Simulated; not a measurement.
# Cs2N2, a composed functional: a self-consistent calculation at fixed positions

Program: an electronic-structure code (development build), plane waves with its own PAW datasets. The cell is a known structure type with other elements put in, at an estimated volume. It was generated, and needn't be a real material.

## Input

Lengths are in Å, energies in eV and positions fractional. Keys for the starting density, mixing and convergence are left out.

```yaml
crystal:
  lattice:
    - [4.157297, 0.0, 0.0]
    - [-2.078649, 3.600329, 0.0]
    - [0.0, 0.0, 6.651943]
  atoms:
    - { symbol: Cs, position: [0.3333, 0.6667, 0.0] }
    - { symbol: Cs, position: [0.6666, 0.3333, 0.5] }
    - { symbol: "N", position: [0.3333, 0.6667, 0.38] }
    - { symbol: "N", position: [0.6666, 0.3333, 0.88] }
kpoints:
  mp_grid: { grid: [5, 5, 3], shift: [0.0, 0.0, 0.0] }
magnetization:
  spin_polarized: false
scf:
  occupations: { method: fermi_dirac, width: 0.0525 }
  lower_state_search: "off"
hamiltonian:
  pseudopotentials: { kind: paw }
  xc: { exchange: r2scan, correlation: pbesol }
basis:
  ecutwfc: 500
```

## Result

- Free energy: -12154.6132 eV per cell, -3038.6533 eV per atom (its zero depends on the PAW datasets)
- Energy extrapolated to zero smearing: -12154.5912 eV per cell
- Valence electrons: 28
- k-points at the start of the run: 18
- Spin: not polarised

Electrons near each atom are the smooth valence density's integral over a sphere (radii in Å: Cs 1.40, N 1.02). The spheres may overlap, only waves up to 11 Å⁻¹ are summed, and the values aren't ionic charges.

| Atom | Electrons |
|---|---|
| Cs 1 | 6.76 |
| Cs 2 | 6.76 |
| N 3 | 4.51 |
| N 4 | 4.51 |

Long-wave Fourier components of the smooth valence density, as its integral over the cell times exp(-iG·r), in electrons:

| h k l | d, Å | Re | Im |
|---|---|---|---|
| 0 1 0 | 3.600 | -7.99 | 0.00 |
| 1 0 0 | 3.600 | -7.99 | 0.00 |
| 1 -1 0 | 3.600 | -7.99 | 0.00 |
| 0 0 2 | 3.326 | 7.63 | 7.41 |
| 0 1 1 | 3.166 | 4.24 | 1.20 |
| 0 1 -1 | 3.166 | -4.24 | 1.20 |
| 1 0 1 | 3.166 | -4.23 | -1.20 |
| 1 0 -1 | 3.166 | 4.23 | -1.20 |
| 1 -1 1 | 3.166 | 4.23 | 1.20 |
| 1 -1 -1 | 3.166 | -4.23 | 1.20 |
| 0 1 2 | 2.443 | -1.83 | -2.69 |
| 0 1 -2 | 2.443 | -1.83 | 2.69 |
| 1 0 2 | 2.443 | -1.83 | -2.70 |
| 1 0 -2 | 2.443 | -1.84 | 2.70 |

This state isn't known to be the ground state.
